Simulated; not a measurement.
# Rh4Sr2, r2SCAN: a self-consistent calculation at fixed positions

Program: an electronic-structure code (development build), plane waves with its own PAW datasets. The cell is strained, with displaced atoms. It was generated, and needn't be a real material.

## Input

Lengths are in Å, energies in eV and positions fractional. Keys for the starting density, mixing and convergence are left out.

```yaml
crystal:
  lattice:
    - [0.076783, 3.939949, 3.769355]
    - [3.768757, -0.051002, 3.89714]
    - [3.644343, 3.94332, 0.073412]
  atoms:
    - { symbol: Rh, position: [0.608703, 0.617892, 0.651735] }
    - { symbol: Rh, position: [0.105316, 0.616357, 0.628703] }
    - { symbol: Rh, position: [0.579184, 0.614822, 0.12794] }
    - { symbol: Rh, position: [0.637437, 0.152143, 0.60944] }
    - { symbol: Sr, position: [0.006692, 0.975433, 0.018727] }
    - { symbol: Sr, position: [0.235385, 0.273657, 0.254595] }
kpoints:
  mp_grid: { grid: [4, 4, 4], shift: [0.0, 0.5, 0.0] }
magnetization:
  spin_polarized: false
scf:
  occupations: { method: fermi_dirac }
  lower_state_search: "off"
hamiltonian:
  pseudopotentials: { kind: paw }
  xc: r2scan
basis:
  ecutwfc: 500
```

## Result

- Free energy: -32772.4093 eV per cell, -5462.0682 eV per atom (its zero depends on the PAW datasets)
- Energy extrapolated to zero smearing: -32772.3199 eV per cell
- Valence electrons: 88
- k-points at the start of the run: 32
- Spin: not polarised

Electrons near each atom are the smooth valence density's integral over a sphere (radii in Å: Rh 1.40, Sr 1.40). The spheres may overlap, only waves up to 11 Å⁻¹ are summed, and the values aren't ionic charges.

| Atom | Electrons |
|---|---|
| Rh 1 | 16.42 |
| Rh 2 | 16.39 |
| Rh 3 | 16.44 |
| Rh 4 | 16.34 |
| Sr 5 | 8.24 |
| Sr 6 | 8.26 |

Long-wave Fourier components of the smooth valence density, as the integral over the cell of the density times exp(-iG·r), in electrons:

| h k l | d, Å | Re | Im |
|---|---|---|---|
| 0 1 0 | 4.513 | -17.1 | 10.6 |
| 1 1 1 | 4.436 | -7.88 | -15.3 |
| 0 0 1 | 4.312 | -11.9 | 12.3 |
| 1 0 0 | 4.309 | -13.3 | 10.1 |
| 1 0 1 | 3.967 | -5.42 | -1.92 |
| 1 1 0 | 3.792 | 7.07 | 1.34 |
| 0 1 1 | 3.664 | -0.73 | 1.28 |
| 0 1 -1 | 2.760 | 8.14 | 5.33 |
| 2 1 1 | 2.723 | 6.32 | -0.20 |
| 1 2 1 | 2.709 | 7.29 | 8.36 |
| 1 -1 0 | 2.708 | 7.55 | 1.30 |
| 1 1 2 | 2.676 | 8.28 | -1.35 |
| 1 0 -1 | 2.567 | 7.27 | -2.57 |
| 1 -1 1 | 2.394 | 19.2 | -12.8 |

This state isn't known to be the ground state.
